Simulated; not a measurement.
# La2NiO4, r2SCAN: a self-consistent calculation at fixed positions

Program: an electronic-structure code (development build), plane waves with its own PAW datasets. The cell matches entry 2002186 of the Crystallography Open Database, at 0.988 times its volume per atom.

## Input

Lengths are in Å, energies in eV and positions fractional. Keys for the starting density, mixing and convergence are left out.

```yaml
crystal:
  lattice:
    - [-1.9301232, 1.9301232, 6.31572562]
    - [1.9301232, -1.9301232, 6.31572562]
    - [1.9301232, 1.9301232, -6.31572562]
  atoms:
    - { symbol: La, position: [0.3625, 0.3625, 0.0] }
    - { symbol: La, position: [0.6375, 0.6375, 0.0] }
    - { symbol: Ni, position: [0.0, 0.0, 0.0] }
    - { symbol: O, position: [0.5, 0.0, 0.5] }
    - { symbol: O, position: [0.0, 0.5, 0.5] }
    - { symbol: O, position: [0.1797, 0.1797, 0.0] }
    - { symbol: O, position: [0.8203, 0.8203, 0.0] }
kpoints:
  mp_grid: { grid: [5, 5, 7], shift: [0.5, 0.5, 0.5] }
magnetization:
  spin_polarized: true
scf:
  occupations: { method: fermi_dirac }
hamiltonian:
  pseudopotentials: { kind: paw }
  xc: r2scan
basis:
  ecutwfc: 500
```

## Result

- Free energy: -20659.1096 eV per cell, -2951.3014 eV per atom (its zero depends on the PAW datasets)
- Energy extrapolated to zero smearing: -20659.1021 eV per cell
- Valence electrons: 64
- k-points at the start of the run: 54
- Spin: collinear
- Total spin moment of the cell: about 1.9 μB

Electrons near each atom are the smooth valence density's integral over a sphere (radii in Å: La 1.40, Ni 1.38, O 0.95). The spheres may overlap, only waves up to 11 Å⁻¹ are summed, and the values aren't ionic charges. The spin moments are the program's own, from other spheres that don't overlap.

| Atom | Electrons | Spin moment, μB |
|---|---|---|
| La 1 | 8.19 | 0.00 |
| La 2 | 8.19 | 0.00 |
| Ni 3 | 18.19 | 1.58 |
| O 4 | 5.80 | 0.09 |
| O 5 | 5.80 | 0.09 |
| O 6 | 5.66 | 0.07 |
| O 7 | 5.66 | 0.07 |

Long-wave Fourier components of the smooth valence density, as its integral over the cell times exp(-iG·r), in electrons:

| h k l | d, Å | Re | Im |
|---|---|---|---|
| 1 1 -1 | 6.316 | 18.2 | 0.00 |
| 0 1 0 | 3.692 | 11.9 | 0.00 |
| 0 1 -1 | 3.692 | 11.9 | 0.00 |
| 1 0 0 | 3.692 | 11.9 | 0.00 |
| 1 0 -1 | 3.692 | 11.9 | 0.00 |
| 2 2 -2 | 3.158 | 13.1 | 0.00 |
| 1 2 -2 | 2.845 | 10.8 | 0.00 |
| 1 2 -1 | 2.845 | 10.8 | 0.00 |
| 2 1 -2 | 2.845 | 10.8 | 0.00 |
| 2 1 -1 | 2.845 | 10.8 | 0.00 |
| 0 0 1 | 2.730 | 19.7 | 0.00 |
| 1 -1 0 | 2.730 | 19.7 | 0.00 |
| 0 2 -1 | 2.506 | -1.66 | 0.00 |
| 1 1 0 | 2.506 | -1.66 | 0.00 |

This state isn't known to be the ground state.
